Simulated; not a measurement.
# Co2VGa, r2SCAN with spin-orbit coupling: a self-consistent calculation at fixed positions

Program: an electronic-structure code (development build), plane waves with its own PAW datasets. The cell matches entry 1524871 of the Crystallography Open Database, at 0.998 times its volume per atom.

## Input

Lengths are in Å, energies in eV and positions fractional. Keys for the starting density, mixing and convergence are left out.

```yaml
crystal:
  lattice:
    - [0.0, 2.888781, 2.888781]
    - [2.888781, 0.0, 2.888781]
    - [2.888781, 2.888781, 0.0]
  atoms:
    - { symbol: Co, position: [0.25, 0.25, 0.25] }
    - { symbol: Co, position: [0.75, 0.75, 0.75] }
    - { symbol: V, position: [0.5, 0.5, 0.5] }
    - { symbol: Ga, position: [0.0, 0.0, 0.0] }
kpoints:
  mp_grid: { grid: [5, 5, 5], shift: [0.0, 0.0, 0.0] }
magnetization:
  noncollinear: true
  spin_orbit: true
scf:
  occupations: { method: cold, width: 0.0457 }
hamiltonian:
  pseudopotentials: { kind: paw_fr }
  xc: r2scan
basis:
  ecutwfc: 500
```

## Result

- Free energy: -16964.8510 eV per cell, -4241.2128 eV per atom (its zero depends on the PAW datasets)
- Energy extrapolated to zero smearing: -16964.8506 eV per cell
- Valence electrons: 60
- k-points at the start of the run: 10
- Spin: spinor wavefunctions, with every site's spin moment under 0.01 μB

Electrons near each atom are the smooth valence density's integral over a sphere (radii in Å: Co 1.39, V 1.40, Ga 1.40). The spheres may overlap, only waves up to 11 Å⁻¹ are summed, and the values aren't ionic charges.

| Atom | Electrons |
|---|---|
| Co 1 | 16.91 |
| Co 2 | 16.91 |
| V 3 | 12.28 |
| Ga 4 | 12.46 |

Long-wave Fourier components of the smooth valence density, as its integral over the cell times exp(-iG·r), in electrons:

| h k l | d, Å | Re | Im |
|---|---|---|---|
| 1 1 1 | 3.336 | 0.69 | 0.00 |
| 0 0 1 | 3.336 | 0.69 | 0.00 |
| 0 1 0 | 3.336 | 0.69 | 0.00 |
| 1 0 0 | 3.336 | 0.69 | 0.00 |
| 0 1 1 | 2.889 | -7.83 | 0.00 |
| 1 0 1 | 2.889 | -7.83 | 0.00 |
| 1 1 0 | 2.889 | -7.83 | 0.00 |
| 1 2 1 | 2.043 | 32.2 | 0.00 |
| 2 1 1 | 2.043 | 32.2 | 0.00 |
| 0 1 -1 | 2.043 | 32.2 | 0.00 |
| 1 0 -1 | 2.043 | 32.2 | 0.00 |
| 1 1 2 | 2.043 | 32.2 | 0.00 |
| 1 -1 0 | 2.043 | 32.2 | 0.00 |
| 0 1 2 | 1.742 | 1.48 | 0.00 |

A later search on this cell and these settings reached a state 184 meV per atom lower, so the state above isn't the ground state.
